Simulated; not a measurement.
# N2Rh4, PBE +U: a self-consistent calculation at fixed positions

Program: an electronic-structure code (development build), plane waves with its own PAW datasets. The cell is a known structure type with other elements put in, then strained and with its atoms displaced. It was generated, and needn't be a real material.

## Input

Lengths are in Å, energies in eV and positions fractional. Keys for the starting density, mixing and convergence are left out.

```yaml
crystal:
  lattice:
    - [2.700364, 0.052271, -0.12962]
    - [0.090525, 5.002924, -0.000874]
    - [-0.20712, -0.000806, 4.425678]
  atoms:
    - { symbol: "N", position: [0.000416, 0.990026, 0.967179] }
    - { symbol: "N", position: [0.484569, 0.477556, 0.479178] }
    - { symbol: Rh, position: [0.044334, 0.349992, 0.242332], spin: 1, spin_axis: [-0.4801, 0.66929, 0.56705] }
    - { symbol: Rh, position: [0.47758, 0.146663, 0.676697], spin: 1, spin_axis: [0.7142, 0.01001, -0.69987] }
    - { symbol: Rh, position: [0.070813, 0.641952, 0.765314], spin: 1, spin_axis: [-0.58882, -0.61518, 0.52426] }
    - { symbol: Rh, position: [0.476351, 0.85278, 0.246444], spin: 1, spin_axis: [-0.41388, 0.89143, 0.18452] }
kpoints:
  mp_grid: { grid: [7, 4, 4], shift: [0.0, 0.0, 0.0] }
magnetization:
  noncollinear: true
  spin_orbit: false
scf:
  occupations: { method: fermi_dirac }
hamiltonian:
  pseudopotentials: { kind: paw }
  xc: pbe
  hubbard:
    projectors: all-electron-ortho-atomic
    sites: [{ species: Rh, l: d, u_eff: 3.75 }]
basis:
  ecutwfc: 420
```

## Result

- Free energy: -26361.8785 eV per cell, -4393.6464 eV per atom (its zero depends on the PAW datasets)
- Energy extrapolated to zero smearing: -26361.8370 eV per cell
- Valence electrons: 78
- k-points at the start of the run: 112
- Spin: spinor wavefunctions, with every site's spin moment under 0.01 μB

Electrons near each atom are the smooth valence density's integral over a sphere (radii in Å: N 1.02, Rh 1.40). The spheres may overlap, only waves up to 11 Å⁻¹ are summed, and the values aren't ionic charges.

| Atom | Electrons |
|---|---|
| N 1 | 5.24 |
| N 2 | 5.63 |
| Rh 3 | 17.67 |
| Rh 4 | 17.33 |
| Rh 5 | 17.08 |
| Rh 6 | 17.21 |

Eigenvalues of the Hubbard occupation matrices (spin and orbital together):

- Rh 3 4d: 0.61 0.61 0.79 0.79 0.83 0.83 0.92 0.92 0.94 0.94
- Rh 4 4d: 0.65 0.65 0.72 0.73 0.83 0.83 0.92 0.92 0.96 0.96
- Rh 5 4d: 0.66 0.66 0.73 0.73 0.86 0.86 0.92 0.92 0.95 0.95
- Rh 6 4d: 0.61 0.61 0.79 0.79 0.84 0.84 0.91 0.91 0.95 0.95

Long-wave Fourier components of the smooth valence density, as its integral over the cell times exp(-iG·r), in electrons:

| h k l | d, Å | Re | Im |
|---|---|---|---|
| 0 1 0 | 5.000 | -0.08 | -0.72 |
| 0 0 1 | 4.411 | -3.81 | -1.15 |
| 0 1 1 | 3.312 | 1.82 | 5.47 |
| 0 1 -1 | 3.304 | 3.64 | 5.46 |
| 1 0 0 | 2.690 | -1.07 | -10.1 |
| 0 2 0 | 2.500 | -4.18 | 0.81 |
| 1 1 0 | 2.407 | -13.8 | 2.36 |
| 1 0 -1 | 2.400 | 8.81 | -0.94 |
| 1 -1 0 | 2.333 | -15.3 | 2.54 |
| 1 0 1 | 2.206 | 9.77 | 1.34 |
| 0 0 2 | 2.205 | -23.3 | -4.19 |
| 1 1 -1 | 2.191 | 25.6 | -5.76 |
| 0 2 1 | 2.177 | 29.1 | 3.74 |
| 0 2 -1 | 2.173 | -27.8 | 1.62 |

This state isn't known to be the ground state.
